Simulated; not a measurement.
# Si4Ir4Nd2, PBE: a self-consistent calculation at fixed positions

Program: an electronic-structure code (development build), plane waves with its own PAW datasets. The cell is strained, with displaced atoms. It was generated, and needn't be a real material.

## Input

Lengths are in Å, energies in eV and positions fractional. Keys for the starting density, mixing and convergence are left out.

```yaml
crystal:
  lattice:
    - [-2.026004, 2.05145, 5.015967]
    - [4.043538, -0.007227, -0.000502]
    - [-0.014454, 8.141298, 0.020214]
  atoms:
    - { symbol: Si, position: [0.763833, 0.382253, 0.334487] }
    - { symbol: Si, position: [0.742434, 0.362906, 0.819731] }
    - { symbol: Si, position: [0.244577, 0.609317, 0.187129] }
    - { symbol: Si, position: [0.222116, 0.573819, 0.70717] }
    - { symbol: Ir, position: [0.495596, 0.249588, 0.628517] }
    - { symbol: Ir, position: [0.495494, 0.256485, 0.142839] }
    - { symbol: Ir, position: [0.495615, 0.797816, 0.880365] }
    - { symbol: Ir, position: [0.493081, 0.749779, 0.36845] }
    - { symbol: Nd, position: [0.024276, 0.034592, 0.997028] }
    - { symbol: Nd, position: [0.016535, 0.980976, 0.495025] }
kpoints:
  mp_grid: { grid: [4, 5, 3], shift: [0.5, 0.5, 0.0] }
magnetization:
  spin_polarized: false
scf:
  occupations: { method: fermi_dirac }
  lower_state_search: "off"
hamiltonian:
  pseudopotentials: { kind: paw }
  xc: pbe
basis:
  ecutwfc: 420
```

## Result

- Free energy: -64952.5326 eV per cell, -6495.2533 eV per atom (its zero depends on the PAW datasets)
- Energy extrapolated to zero smearing: -64951.9880 eV per cell
- Valence electrons: 112
- k-points at the start of the run: 30
- Spin: not polarised

Electrons near each atom are the smooth valence density's integral over a sphere (radii in Å: Si 1.40, Ir 1.40, Nd 1.40). The spheres may overlap, only waves up to 11 Å⁻¹ are summed, and the values aren't ionic charges.

| Atom | Electrons |
|---|---|
| Si 1 | 4.06 |
| Si 2 | 4.19 |
| Si 3 | 4.25 |
| Si 4 | 3.96 |
| Ir 5 | 16.32 |
| Ir 6 | 16.29 |
| Ir 7 | 16.37 |
| Ir 8 | 16.24 |
| Nd 9 | 11.62 |
| Nd 10 | 11.62 |

Long-wave Fourier components of the smooth valence density, as the integral over the cell of the density times exp(-iG·r), in electrons:

| h k l | d, Å | Re | Im |
|---|---|---|---|
| 0 0 1 | 7.530 | -0.10 | -1.63 |
| 1 0 1 | 5.177 | -0.40 | 0.60 |
| 1 0 0 | 5.011 | -34.4 | -4.39 |
| 1 0 2 | 3.778 | 14.8 | -0.78 |
| 0 0 2 | 3.765 | 8.53 | 1.87 |
| 1 -1 0 | 3.750 | 8.38 | -1.57 |
| 0 1 0 | 3.749 | 14.1 | -1.98 |
| 1 0 -1 | 3.589 | 0.19 | -1.85 |
| 1 -1 1 | 3.570 | -1.77 | 0.80 |
| 0 1 1 | 3.560 | 2.95 | 1.08 |
| 0 1 -1 | 3.184 | 1.29 | -3.55 |
| 1 -1 -1 | 3.178 | -2.02 | 5.56 |
| 1 -1 2 | 2.874 | -21.9 | -3.32 |
| 0 1 2 | 2.864 | -21.3 | 5.45 |

This state isn't known to be the ground state. Spin polarisation was switched off, and a magnetic state may lie much lower.
